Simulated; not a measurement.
# Sr2ZnN2, HSE06: a self-consistent calculation at fixed positions

Program: an electronic-structure code (development build), plane waves with its own PAW datasets. The cell is strained, with displaced atoms. It was generated, and needn't be a real material.

## Input

Lengths are in Å, energies in eV and positions fractional. Keys for the starting density, mixing and convergence are left out.

```yaml
crystal:
  lattice:
    - [-0.003601, 3.915186, 0.002173]
    - [3.920189, -0.003601, 0.004144]
    - [1.951345, 1.952148, -6.598142]
  atoms:
    - { symbol: Sr, position: [0.329762, 0.303931, 0.335543] }
    - { symbol: Sr, position: [0.669332, 0.661349, 0.694447] }
    - { symbol: Zn, position: [0.966173, 0.985057, 0.013875] }
    - { symbol: "N", position: [0.155719, 0.141635, 0.717955] }
    - { symbol: "N", position: [0.865407, 0.857658, 0.286029] }
kpoints:
  mp_grid: { grid: [2, 2, 1], shift: [0, 0, 0] }
magnetization:
  spin_polarized: true
scf:
  occupations: { method: fermi_dirac, width: 0.0217 }
hamiltonian:
  pseudopotentials: { kind: paw }
  xc: hse06
basis:
  ecutwfc: 420
```

## Result

The hybrid ran on the mesh above. Its free energy and density were then corrected to a 5×5×3 mesh, by adding the change that a PBE run showed between the two meshes.

- Free energy: -11182.5952 eV per cell, -2236.5190 eV per atom (its zero depends on the PAW datasets)
- Valence electrons: 42
- k-points at the start of the run: 4
- Spin: collinear, with every site's spin moment under 0.01 μB

Electrons near each atom are the smooth valence density's integral over a sphere (radii in Å: Sr 1.40, Zn 1.40, N 1.02). The spheres may overlap, only waves up to 11 Å⁻¹ are summed, and the values aren't ionic charges.

| Atom | Electrons |
|---|---|
| Sr 1 | 8.07 |
| Sr 2 | 8.05 |
| Zn 3 | 11.83 |
| N 4 | 4.70 |
| N 5 | 4.77 |

Long-wave Fourier components of the smooth valence density, as the integral over the cell of the density times exp(-iG·r), in electrons:

| h k l | d, Å | Re | Im |
|---|---|---|---|
| 0 0 1 | 6.601 | 1.79 | -0.26 |
| 0 1 0 | 3.760 | 9.57 | 0.33 |
| 0 1 1 | 3.756 | 7.30 | -0.09 |
| 1 0 0 | 3.755 | 8.64 | 1.61 |
| 1 0 1 | 3.752 | 7.88 | 1.38 |
| 0 0 2 | 3.301 | -5.04 | -0.13 |
| 0 1 -1 | 2.930 | 10.9 | 3.24 |
| 1 0 -1 | 2.927 | 10.7 | 3.66 |
| 0 1 2 | 2.924 | 10.9 | -1.23 |
| 1 0 2 | 2.924 | 11.0 | -0.78 |
| 1 -1 0 | 2.773 | 22.8 | -0.37 |
| 1 1 1 | 2.768 | 22.5 | 1.41 |
| 1 -1 1 | 2.557 | 2.91 | 1.04 |
| 1 -1 -1 | 2.556 | 3.20 | 1.68 |

This state isn't known to be the ground state.
